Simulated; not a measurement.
# HoH2, PBE +U: a self-consistent calculation at fixed positions

Program: an electronic-structure code (development build), plane waves with its own PAW datasets. The cell is a known structure type with other elements put in, at an estimated volume. It was generated, and needn't be a real material.

## Input

Lengths are in Å, energies in eV and positions fractional. Keys for the starting density, mixing and convergence are left out.

```yaml
crystal:
  lattice:
    - [0.0, 2.630896, 2.630896]
    - [2.630896, 0.0, 2.630896]
    - [2.630896, 2.630896, 0.0]
  atoms:
    - { symbol: Ho, position: [0.0, 0.0, 0.0] }
    - { symbol: H, position: [0.25, 0.25, 0.25] }
    - { symbol: H, position: [0.75, 0.75, 0.75] }
kpoints:
  mp_grid: { grid: [6, 6, 6], shift: [0.0, 0.0, 0.0] }
magnetization:
  spin_polarized: false
scf:
  occupations: { method: fermi_dirac }
hamiltonian:
  pseudopotentials: { kind: paw }
  xc: pbe
  hubbard: { projectors: atomic, sites: [{ species: Ho, l: f, u_eff: 2.58 }] }
basis:
  ecutwfc: 420
```

## Result

- Free energy: -11348.9504 eV per cell, -3782.9835 eV per atom (its zero depends on the PAW datasets)
- Energy extrapolated to zero smearing: -11348.8858 eV per cell
- Valence electrons: 23
- k-points at the start of the run: 112 (the crystal's symmetry wasn't imposed)
- Spin: not polarised

Electrons near each atom are the smooth valence density's integral over a sphere (radii in Å: Ho 1.40, H 0.66). The spheres may overlap, only waves up to 11 Å⁻¹ are summed, and the values aren't ionic charges.

| Atom | Electrons |
|---|---|
| Ho 1 | 18.96 |
| H 2 | 0.69 |
| H 3 | 0.69 |

Eigenvalues of the Hubbard occupation matrices (for one spin):

- Ho 1 4f: 0.03 0.32 0.99 0.99 1.00 1.00 1.00

Long-wave Fourier components of the smooth valence density, as its integral over the cell times exp(-iG·r), in electrons:

| h k l | d, Å | Re | Im |
|---|---|---|---|
| 0 0 1 | 3.038 | 13.7 | 0.00 |
| 0 1 0 | 3.038 | 13.7 | 0.00 |
| 1 0 0 | 3.038 | 13.7 | 0.00 |
| 1 1 1 | 3.038 | 13.7 | 0.00 |
| 0 1 1 | 2.631 | 10.9 | 0.00 |
| 1 0 1 | 2.631 | 10.9 | 0.00 |
| 1 1 0 | 2.631 | 10.9 | 0.00 |
| 0 1 -1 | 1.860 | 9.48 | 0.00 |
| 1 0 -1 | 1.860 | 9.45 | 0.00 |
| 1 1 2 | 1.860 | 9.45 | 0.00 |
| 1 2 1 | 1.860 | 9.48 | 0.00 |
| 1 -1 0 | 1.860 | 9.48 | 0.00 |
| 2 1 1 | 1.860 | 9.45 | 0.00 |
| 0 1 2 | 1.587 | 6.68 | 0.00 |

This state isn't known to be the ground state.
